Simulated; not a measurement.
# Eu3Mg3Zn2Ta2F6, PBE: a self-consistent calculation at fixed positions

Program: an electronic-structure code (development build), plane waves with its own PAW datasets. The cell is a stack of two films. It was generated, and needn't be a real material.

## Input

Lengths are in Å, energies in eV and positions fractional. Keys for the starting density, mixing and convergence are left out.

```yaml
crystal:
  lattice:
    - [3.998837, -0.005504, -0.008136]
    - [0.005504, -3.993594, 0.001091]
    - [-0.041298, -0.005535, 20.268477]
  atoms:
    - { symbol: Eu, position: [0.845904, 0.452574, 0.156042] }
    - { symbol: Eu, position: [0.915227, 0.462017, 0.359366] }
    - { symbol: Eu, position: [0.901109, 0.381297, 0.55782] }
    - { symbol: Mg, position: [0.315459, 0.958586, 0.054816] }
    - { symbol: Mg, position: [0.360658, 0.994088, 0.254075] }
    - { symbol: Mg, position: [0.366697, 0.967239, 0.466194] }
    - { symbol: Zn, position: [0.053811, 0.456461, 0.758113] }
    - { symbol: Zn, position: [0.042731, 0.4107, 0.946781] }
    - { symbol: Ta, position: [0.550475, 0.994319, 0.658404] }
    - { symbol: Ta, position: [0.543166, 0.957304, 0.846414] }
    - { symbol: F, position: [0.11325, 0.515455, 0.648805] }
    - { symbol: F, position: [0.126539, 0.455837, 0.852661] }
    - { symbol: F, position: [0.035095, 0.039694, 0.755497] }
    - { symbol: F, position: [0.095997, 0.950163, 0.952705] }
    - { symbol: F, position: [0.570993, 0.454353, 0.75971] }
    - { symbol: F, position: [0.558138, 0.517316, 0.94643] }
kpoints:
  mp_grid: { grid: [5, 5, 1], shift: [0.0, 0.0, 0.0] }
magnetization:
  spin_polarized: false
scf:
  occupations: { method: fermi_dirac }
  lower_state_search: "off"
hamiltonian:
  pseudopotentials: { kind: paw }
  xc: pbe
basis:
  ecutwfc: 420
```

## Result

- Free energy: -63393.7866 eV per cell, -3962.1117 eV per atom (its zero depends on the PAW datasets)
- Energy extrapolated to zero smearing: -63392.3429 eV per cell
- Valence electrons: 173
- k-points at the start of the run: 13
- Spin: not polarised

Electrons near each atom are the smooth valence density's integral over a sphere (radii in Å: Eu 1.40, Mg 1.40, Zn 1.40, Ta 1.40, F 0.96). The spheres may overlap, only waves up to 11 Å⁻¹ are summed, and the values aren't ionic charges.

| Atom | Electrons |
|---|---|
| Eu 1 | 14.68 |
| Eu 2 | 14.68 |
| Eu 3 | 14.90 |
| Mg 4 | 8.79 |
| Mg 5 | 8.84 |
| Mg 6 | 8.85 |
| Zn 7 | 12.51 |
| Zn 8 | 11.75 |
| Ta 9 | 10.79 |
| Ta 10 | 10.69 |
| F 11 | 6.71 |
| F 12 | 6.74 |
| F 13 | 6.81 |
| F 14 | 6.74 |
| F 15 | 6.72 |
| F 16 | 6.69 |

Long-wave Fourier components of the smooth valence density, as its integral over the cell times exp(-iG·r), in electrons:

| h k l | d, Å | Re | Im |
|---|---|---|---|
| 0 0 1 | 20.268 | 8.51 | 30.1 |
| 0 0 2 | 10.134 | -8.73 | 6.58 |
| 0 0 3 | 6.756 | 0.06 | 4.26 |
| 0 0 4 | 5.067 | -0.55 | 6.75 |
| 0 0 5 | 4.054 | 5.35 | 25.7 |
| 1 0 0 | 3.999 | 23.5 | -5.53 |
| 0 1 0 | 3.994 | -20.7 | -17.3 |
| 1 0 -1 | 3.926 | -7.09 | -12.8 |
| 1 0 1 | 3.920 | 4.63 | -6.77 |
| 0 1 1 | 3.919 | 4.56 | -0.04 |
| 0 1 -1 | 3.918 | -4.50 | 9.55 |
| 1 0 -2 | 3.725 | -7.11 | -7.19 |
| 0 1 2 | 3.716 | 2.49 | -1.27 |
| 0 1 -2 | 3.715 | 7.42 | 4.85 |

This state isn't known to be the ground state.
